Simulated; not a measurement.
# Ho2Cl2F4H4, PBE: a self-consistent calculation at fixed positions

Program: an electronic-structure code (development build), plane waves with its own PAW datasets. The cell is a known structure type with other elements put in, then strained and with its atoms displaced. It was generated, and needn't be a real material.

## Input

Lengths are in Å, energies in eV and positions fractional. Keys for the starting density, mixing and convergence are left out.

```yaml
crystal:
  lattice:
    - [6.639686, 0.160876, 0.020875]
    - [0.093791, 3.494764, 0.010377]
    - [-2.051805, -0.032109, 6.555894]
  atoms:
    - { symbol: Ho, position: [0.277664, 0.266362, 0.120031] }
    - { symbol: Ho, position: [0.699383, 0.773371, 0.883742] }
    - { symbol: Cl, position: [0.247326, 0.716228, 0.424714] }
    - { symbol: Cl, position: [0.770843, 0.241844, 0.563822] }
    - { symbol: F, position: [0.092824, 0.762668, 0.928242] }
    - { symbol: F, position: [0.881875, 0.229034, 0.087475] }
    - { symbol: H, position: [0.111469, 0.754736, 0.778269] }
    - { symbol: H, position: [0.884054, 0.242791, 0.235799] }
    - { symbol: F, position: [0.567245, 0.73542, 0.161801] }
    - { symbol: F, position: [0.452842, 0.267346, 0.819573] }
    - { symbol: H, position: [0.669245, 0.758144, 0.310046] }
    - { symbol: H, position: [0.339386, 0.302558, 0.708747] }
kpoints:
  mp_grid: { grid: [3, 5, 3], shift: [0.0, 0.0, 0.0] }
magnetization:
  spin_polarized: false
scf:
  occupations: { method: fermi_dirac }
  lower_state_search: "off"
hamiltonian:
  pseudopotentials: { kind: paw }
  xc: pbe
basis:
  ecutwfc: 420
```

## Result

- Free energy: -28093.2393 eV per cell, -2341.1033 eV per atom (its zero depends on the PAW datasets)
- Energy extrapolated to zero smearing: -28092.5487 eV per cell
- Valence electrons: 88
- k-points at the start of the run: 23
- Spin: not polarised

Electrons near each atom are the smooth valence density's integral over a sphere (radii in Å: Ho 1.40, Cl 1.28, F 0.96, H 0.66). The spheres may overlap, only waves up to 11 Å⁻¹ are summed, and the values aren't ionic charges.

| Atom | Electrons |
|---|---|
| Ho 1 | 19.13 |
| Ho 2 | 19.18 |
| Cl 3 | 6.26 |
| Cl 4 | 6.21 |
| F 5 | 6.83 |
| F 6 | 6.84 |
| H 7 | 0.77 |
| H 8 | 0.88 |
| F 9 | 6.81 |
| F 10 | 6.92 |
| H 11 | 0.80 |
| H 12 | 1.22 |

Long-wave Fourier components of the smooth valence density, as its integral over the cell times exp(-iG·r), in electrons:

| h k l | d, Å | Re | Im |
|---|---|---|---|
| 0 0 1 | 6.562 | 33.9 | -0.85 |
| 1 0 0 | 6.337 | -9.58 | 0.88 |
| 1 0 -1 | 5.431 | 14.6 | 2.73 |
| 1 0 1 | 4.005 | -19.1 | -1.25 |
| 0 1 0 | 3.491 | -0.08 | 0.02 |
| 1 0 -2 | 3.345 | 23.2 | 2.88 |
| 0 0 2 | 3.281 | 5.60 | -0.75 |
| 2 0 -1 | 3.255 | -12.9 | -8.05 |
| 2 0 0 | 3.168 | -21.8 | -3.42 |
| 1 1 0 | 3.125 | -15.3 | 3.22 |
| 0 1 1 | 3.089 | -9.85 | 3.52 |
| 0 1 -1 | 3.075 | 12.9 | -1.09 |
| 1 -1 0 | 2.995 | 18.3 | 6.07 |
| 1 1 -1 | 2.990 | -11.0 | 1.15 |

This state isn't known to be the ground state.
